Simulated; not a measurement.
# O8Rh2, r2SCAN: a self-consistent calculation at fixed positions

Program: an electronic-structure code (development build), plane waves with its own PAW datasets. The cell is a known structure type with other elements put in, at an estimated volume. It was generated, and needn't be a real material.

## Input

Lengths are in Å, energies in eV and positions fractional. Keys for the starting density, mixing and convergence are left out.

```yaml
crystal:
  lattice:
    - [0.0, 4.300942, 2.712759]
    - [0.0, -4.300942, 2.712759]
    - [4.347024, 0.0, -2.712759]
  atoms:
    - { symbol: O, position: [0.289, 0.025, 0.314] }
    - { symbol: O, position: [0.711, 0.975, 0.686] }
    - { symbol: O, position: [0.725, 0.961, 0.186] }
    - { symbol: O, position: [0.775, 0.539, 0.814] }
    - { symbol: O, position: [0.788, 0.506, 0.316] }
    - { symbol: O, position: [0.19, 0.472, 0.684] }
    - { symbol: O, position: [0.222, 0.44, 0.184] }
    - { symbol: O, position: [0.256, 0.038, 0.816] }
    - { symbol: Rh, position: [0.995, 0.995, 0.0] }
    - { symbol: Rh, position: [0.745, 0.245, 0.5] }
kpoints:
  mp_grid: { grid: [5, 5, 4], shift: [0.0, 0.0, 0.5] }
magnetization:
  spin_polarized: false
scf:
  occupations: { method: fermi_dirac, width: 0.0171 }
  lower_state_search: "off"
hamiltonian:
  pseudopotentials: { kind: paw }
  xc: r2scan
basis:
  ecutwfc: 500
```

## Result

- Free energy: -17354.5200 eV per cell, -1735.4520 eV per atom (its zero depends on the PAW datasets)
- Energy extrapolated to zero smearing: -17354.5167 eV per cell
- Valence electrons: 82
- k-points at the start of the run: 30
- Spin: not polarised

Electrons near each atom are the smooth valence density's integral over a sphere (radii in Å: O 0.95, Rh 1.40). The spheres may overlap, only waves up to 11 Å⁻¹ are summed, and the values aren't ionic charges.

| Atom | Electrons |
|---|---|
| O 1 | 5.77 |
| O 2 | 5.77 |
| O 3 | 5.77 |
| O 4 | 5.77 |
| O 5 | 5.45 |
| O 6 | 5.45 |
| O 7 | 5.45 |
| O 8 | 5.45 |
| Rh 9 | 18.40 |
| Rh 10 | 18.40 |

Long-wave Fourier components of the smooth valence density, as its integral over the cell times exp(-iG·r), in electrons:

| h k l | d, Å | Re | Im |
|---|---|---|---|
| 0 1 0 | 4.058 | 13.1 | -13.4 |
| 0 1 -1 | 4.058 | 13.4 | 13.1 |
| 1 0 0 | 4.058 | 13.4 | 13.1 |
| 1 0 -1 | 4.058 | 13.1 | -13.4 |
| 1 -1 1 | 3.057 | 22.9 | 0.00 |
| 1 -1 -1 | 3.057 | 22.9 | 0.00 |
| 0 1 1 | 2.450 | 7.58 | 8.57 |
| 0 1 -2 | 2.450 | 8.57 | -7.58 |
| 1 0 1 | 2.450 | 8.57 | -7.58 |
| 1 0 -2 | 2.450 | 7.58 | 8.57 |
| 1 -2 0 | 2.434 | 8.99 | -8.10 |
| 1 -2 1 | 2.434 | 8.10 | 8.99 |
| 2 -1 0 | 2.434 | 8.10 | -8.99 |
| 2 -1 -1 | 2.434 | 8.99 | 8.10 |

This state isn't known to be the ground state.
